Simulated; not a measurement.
# Cu2Al4O8, a composed functional: a self-consistent calculation at fixed positions

Program: an electronic-structure code (development build), plane waves with its own PAW datasets. The cell is strained, with displaced atoms. It was generated, and needn't be a real material.

## Input

Lengths are in Å, energies in eV and positions fractional. Keys for the starting density, mixing and convergence are left out.

```yaml
crystal:
  lattice:
    - [-0.011634, 4.109426, 4.083773]
    - [4.06935, 0.008788, 4.063351]
    - [4.104873, 4.124528, -0.026736]
  atoms:
    - { symbol: Cu, position: [0.977818, 0.028488, 0.989188] }
    - { symbol: Cu, position: [0.216914, 0.262359, 0.24099] }
    - { symbol: Al, position: [0.637224, 0.632715, 0.623464] }
    - { symbol: Al, position: [0.15634, 0.611369, 0.593129] }
    - { symbol: Al, position: [0.609055, 0.57679, 0.14296] }
    - { symbol: Al, position: [0.642743, 0.126361, 0.622353] }
    - { symbol: O, position: [0.394716, 0.372035, 0.394077] }
    - { symbol: O, position: [0.374136, 0.926639, 0.822448] }
    - { symbol: O, position: [0.359264, 0.360499, 0.925178] }
    - { symbol: O, position: [0.90996, 0.404983, 0.832821] }
    - { symbol: O, position: [0.869285, 0.42187, 0.349396] }
    - { symbol: O, position: [0.831306, 0.918129, 0.889204] }
    - { symbol: O, position: [0.396504, 0.859908, 0.373487] }
    - { symbol: O, position: [0.899508, 0.876486, 0.423923] }
kpoints:
  mp_grid: { grid: [4, 4, 4], shift: [0.5, 0.0, 0.5] }
magnetization:
  spin_polarized: false
scf:
  occupations: { method: fermi_dirac }
  lower_state_search: "off"
hamiltonian:
  pseudopotentials: { kind: paw }
  xc: { exchange: { pbe: 0.71, b88: 0.29 }, correlation: pbe }
basis:
  ecutwfc: 420
```

## Result

- Free energy: -19954.1037 eV per cell, -1425.2931 eV per atom (its zero depends on the PAW datasets)
- Energy extrapolated to zero smearing: -19953.9629 eV per cell
- Valence electrons: 98
- k-points at the start of the run: 32
- Spin: not polarised

Electrons near each atom are the smooth valence density's integral over a sphere (radii in Å: Cu 1.40, Al 1.40, O 0.95). The spheres may overlap, only waves up to 11 Å⁻¹ are summed, and the values aren't ionic charges.

| Atom | Electrons |
|---|---|
| Cu 1 | 19.91 |
| Cu 2 | 21.04 |
| Al 3 | 2.75 |
| Al 4 | 3.67 |
| Al 5 | 3.13 |
| Al 6 | 3.39 |
| O 7 | 5.91 |
| O 8 | 5.73 |
| O 9 | 5.95 |
| O 10 | 5.84 |
| O 11 | 5.88 |
| O 12 | 5.78 |
| O 13 | 5.73 |
| O 14 | 5.85 |

Long-wave Fourier components of the smooth valence density, as the integral over the cell of the density times exp(-iG·r), in electrons:

| h k l | d, Å | Re | Im |
|---|---|---|---|
| 0 0 1 | 4.761 | 13.3 | -12.5 |
| 1 0 0 | 4.738 | 17.4 | -12.0 |
| 1 1 1 | 4.720 | 9.73 | 13.3 |
| 0 1 0 | 4.706 | 13.5 | -18.5 |
| 1 0 1 | 4.112 | 0.08 | -0.13 |
| 0 1 1 | 4.093 | 1.20 | -1.39 |
| 1 1 0 | 4.087 | -4.16 | -1.90 |
| 1 1 2 | 2.909 | 29.7 | 14.5 |
| 1 0 -1 | 2.909 | 28.2 | 1.51 |
| 0 1 -1 | 2.901 | 27.5 | -12.0 |
| 2 1 1 | 2.897 | 26.3 | 3.90 |
| 1 -1 0 | 2.893 | 27.0 | 7.91 |
| 1 2 1 | 2.875 | 27.6 | -1.83 |
| 1 0 2 | 2.485 | 7.51 | 15.0 |

This state isn't known to be the ground state.
